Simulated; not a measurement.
# MnBr2, PBE +U with spin-orbit coupling: a self-consistent calculation at fixed positions

Program: an electronic-structure code (development build), plane waves with its own PAW datasets. The cell is a slab in vacuum. It was generated, and needn't be a real material.

## Input

Lengths are in Å, energies in eV and positions fractional. Keys for the starting density, mixing and convergence are left out.

```yaml
crystal:
  lattice:
    - [3.66891, 0.0, 0.0]
    - [-0.018861, -6.113383, 0.0]
    - [0.0, 0.0, 13.970154]
  atoms:
    - { symbol: Mn, position: [0.328619, 0.923785, 0.191991], spin: 4.5, spin_axis: [0.0, 0.0, 1.0] }
    - { symbol: Br, position: [0.852098, 0.248417, 0.110475] }
    - { symbol: Br, position: [0.337479, 0.776668, 0.030613] }
kpoints:
  mp_grid: { grid: [5, 3, 1], shift: [0.0, 0.0, 0.0] }
magnetization:
  noncollinear: true
  spin_orbit: true
scf:
  occupations: { method: fermi_dirac }
hamiltonian:
  pseudopotentials: { kind: paw_fr }
  xc: pbe
  hubbard:
    projectors: all-electron-ortho-atomic
    sites: [{ species: Mn, l: d, u_eff: 1.2 }]
basis:
  ecutwfc: 420
```

## Result

- Free energy: -9465.3379 eV per cell, -3155.1126 eV per atom (its zero depends on the PAW datasets)
- Energy extrapolated to zero smearing: -9465.3136 eV per cell
- Valence electrons: 29
- k-points at the start of the run: 15
- Spin: spinor wavefunctions
- Total spin moment of the cell: about (0.7, -4.6, 1.9) μB

Electrons near each atom are the smooth valence density's integral over a sphere (radii in Å: Mn 1.40, Br 1.40). The spheres may overlap, only waves up to 11 Å⁻¹ are summed, and the values aren't ionic charges. The spin moments are the program's own, under a smooth weight round each atom that overlaps its neighbours', so an atom can show some of a neighbour's spin and they needn't add up to the total.

| Atom | Electrons | Spin moment (x, y, z), μB |
|---|---|---|
| Mn 1 | 13.68 | 0.58, -3.82, 1.57 |
| Br 2 | 5.93 | 0.01, -0.04, 0.01 |
| Br 3 | 6.00 | 0.01, -0.04, 0.02 |

Eigenvalues of the Hubbard occupation matrices (spin and orbital together):

- Mn 1 3d: 0.02 0.06 0.06 0.08 0.15 0.99 0.99 1.00 1.00 1.00

Long-wave Fourier components of the smooth valence density, as its integral over the cell times exp(-iG·r), in electrons:

| h k l | d, Å | Re | Im |
|---|---|---|---|
| 0 0 1 | 13.970 | 17.2 | -19.2 |
| 0 0 2 | 6.985 | -3.43 | -17.4 |
| 0 1 0 | 6.113 | 12.7 | 5.90 |
| 0 1 1 | 5.601 | 8.14 | -7.70 |
| 0 1 -1 | 5.601 | 2.09 | 14.2 |
| 0 0 3 | 4.657 | -9.50 | -1.35 |
| 0 1 2 | 4.600 | -6.42 | -8.27 |
| 0 1 -2 | 4.600 | -8.19 | 7.14 |
| 0 1 3 | 3.704 | -12.0 | 4.65 |
| 0 1 -3 | 3.704 | -4.98 | -3.67 |
| 1 0 0 | 3.669 | -5.05 | -10.1 |
| 1 0 1 | 3.549 | -9.97 | -0.47 |
| 1 0 -1 | 3.549 | 5.78 | -8.23 |
| 0 0 4 | 3.493 | 0.30 | 7.31 |

This state isn't known to be the ground state.
